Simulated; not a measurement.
# SmSb, r2SCAN: a self-consistent calculation at fixed positions

Program: an electronic-structure code (development build), plane waves with its own PAW datasets. The cell is a known structure type with other elements put in, then strained and with its atoms displaced. It was generated, and needn't be a real material.

## Input

Lengths are in Å, energies in eV and positions fractional. Keys for the starting density, mixing and convergence are left out.

```yaml
crystal:
  lattice:
    - [-0.037172, 3.190984, 3.15742]
    - [3.115862, 0.009671, 3.110577]
    - [3.109357, 3.137636, 0.016175]
  atoms:
    - { symbol: Sm, position: [0.970989, 0.046932, 0.963196] }
    - { symbol: Sb, position: [0.462039, 0.461887, 0.46492] }
kpoints:
  mp_grid: { grid: [5, 5, 5], shift: [0.0, 0.5, 0.5] }
magnetization:
  spin_polarized: false
scf:
  occupations: { method: fermi_dirac }
  lower_state_search: standard
hamiltonian:
  pseudopotentials: { kind: paw }
  xc: r2scan
basis:
  ecutwfc: 500
```

## Result

- Free energy: -14754.3964 eV per cell, -7377.1982 eV per atom (its zero depends on the PAW datasets)
- Energy extrapolated to zero smearing: -14754.3061 eV per cell
- Valence electrons: 31
- k-points at the start of the run: 63
- Spin: not polarised

Electrons near each atom are the smooth valence density's integral over a sphere (radii in Å: Sm 1.40, Sb 1.40). The spheres may overlap, only waves up to 11 Å⁻¹ are summed, and the values aren't ionic charges.

| Atom | Electrons |
|---|---|
| Sm 1 | 13.69 |
| Sb 2 | 13.36 |

Long-wave Fourier components of the smooth valence density, as its integral over the cell times exp(-iG·r), in electrons:

| h k l | d, Å | Re | Im |
|---|---|---|---|
| 1 0 0 | 3.677 | -0.04 | -0.61 |
| 1 1 1 | 3.620 | 2.16 | -5.47 |
| 0 1 0 | 3.605 | -0.34 | -5.40 |
| 0 0 1 | 3.595 | -0.21 | 0.07 |
| 1 0 1 | 3.159 | 16.6 | 7.76 |
| 0 1 1 | 3.131 | 17.2 | 3.56 |
| 1 1 0 | 3.125 | 17.1 | 3.27 |
| 2 1 1 | 2.244 | 9.80 | 7.15 |
| 1 -1 0 | 2.239 | 12.0 | 2.82 |
| 1 0 -1 | 2.223 | 12.6 | -0.18 |
| 1 1 2 | 2.208 | 9.60 | 7.25 |
| 1 2 1 | 2.201 | 9.73 | 4.20 |
| 0 1 -1 | 2.200 | 11.7 | -2.88 |
| 2 0 1 | 1.921 | -0.26 | -0.85 |

This state isn't known to be the ground state.
